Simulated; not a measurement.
# TmCl2, PBE +U: a self-consistent calculation at fixed positions

Program: an electronic-structure code (development build), plane waves with its own PAW datasets. The cell is a known structure type with other elements put in, at an estimated volume. It was generated, and needn't be a real material.

## Input

Lengths are in Å, energies in eV and positions fractional. Keys for the starting density, mixing and convergence are left out.

```yaml
crystal:
  lattice:
    - [0.0, 3.23868435, 3.23868435]
    - [3.23868435, 0.0, 3.23868435]
    - [3.23868435, 3.23868435, 0.0]
  atoms:
    - { symbol: Tm, position: [0.0, 0.0, 0.0], spin: 1.0 }
    - { symbol: Cl, position: [0.25, 0.25, 0.25] }
    - { symbol: Cl, position: [0.75, 0.75, 0.75] }
kpoints:
  mp_grid: { grid: [5, 5, 5], shift: [0.0, 0.0, 0.0] }
magnetization:
  spin_polarized: true
scf:
  occupations: { method: gaussian, width: 0.0674 }
hamiltonian:
  pseudopotentials: { kind: paw }
  xc: pbe
  hubbard:
    projectors: all-electron-ortho-atomic
    sites: [{ species: Tm, l: f, u_eff: 4.09 }]
basis:
  ecutwfc: 420
```

## Result

- Free energy: -15076.8657 eV per cell, -5025.6219 eV per atom (its zero depends on the PAW datasets)
- Energy extrapolated to zero smearing: -15076.8657 eV per cell
- Valence electrons: 37
- k-points at the start of the run: 10
- Spin: collinear
- Total spin moment of the cell: about 1.0 μB

Electrons near each atom are the smooth valence density's integral over a sphere (radii in Å: Tm 1.40, Cl 1.28). The spheres may overlap, only waves up to 11 Å⁻¹ are summed, and the values aren't ionic charges. The spin moments are the program's own, from other spheres that don't overlap.

| Atom | Electrons | Spin moment, μB |
|---|---|---|
| Tm 1 | 20.88 | 1.01 |
| Cl 2 | 6.32 | 0.00 |
| Cl 3 | 6.32 | 0.00 |

Eigenvalues of the Hubbard occupation matrices (spin up; spin down):

- Tm 1 4f: 1.00 1.00 1.00 1.00 1.00 1.00 1.00; 0.01 0.99 0.99 0.99 1.00 1.00 1.00

Long-wave Fourier components of the smooth valence density, as the integral over the cell of the density times exp(-iG·r), in electrons:

| h k l | d, Å | Re | Im |
|---|---|---|---|
| 0 1 0 | 3.740 | 17.7 | 0.00 |
| 1 0 0 | 3.740 | 17.7 | 0.00 |
| 1 1 1 | 3.740 | 17.7 | 0.00 |
| 0 0 1 | 3.740 | 17.7 | 0.00 |
| 0 1 1 | 3.239 | 8.70 | 0.00 |
| 1 0 1 | 3.239 | 8.70 | 0.00 |
| 1 1 0 | 3.239 | 8.70 | 0.00 |
| 0 1 -1 | 2.290 | 17.5 | 0.00 |
| 1 0 -1 | 2.290 | 17.5 | 0.00 |
| 1 1 2 | 2.290 | 17.5 | 0.00 |
| 1 2 1 | 2.290 | 17.5 | 0.00 |
| 1 -1 0 | 2.290 | 17.5 | 0.00 |
| 2 1 1 | 2.290 | 17.5 | 0.00 |
| 0 1 2 | 1.953 | 11.5 | 0.00 |

This state isn't known to be the ground state. An open f shell has many self-consistent states, and a run often ends in a higher one.
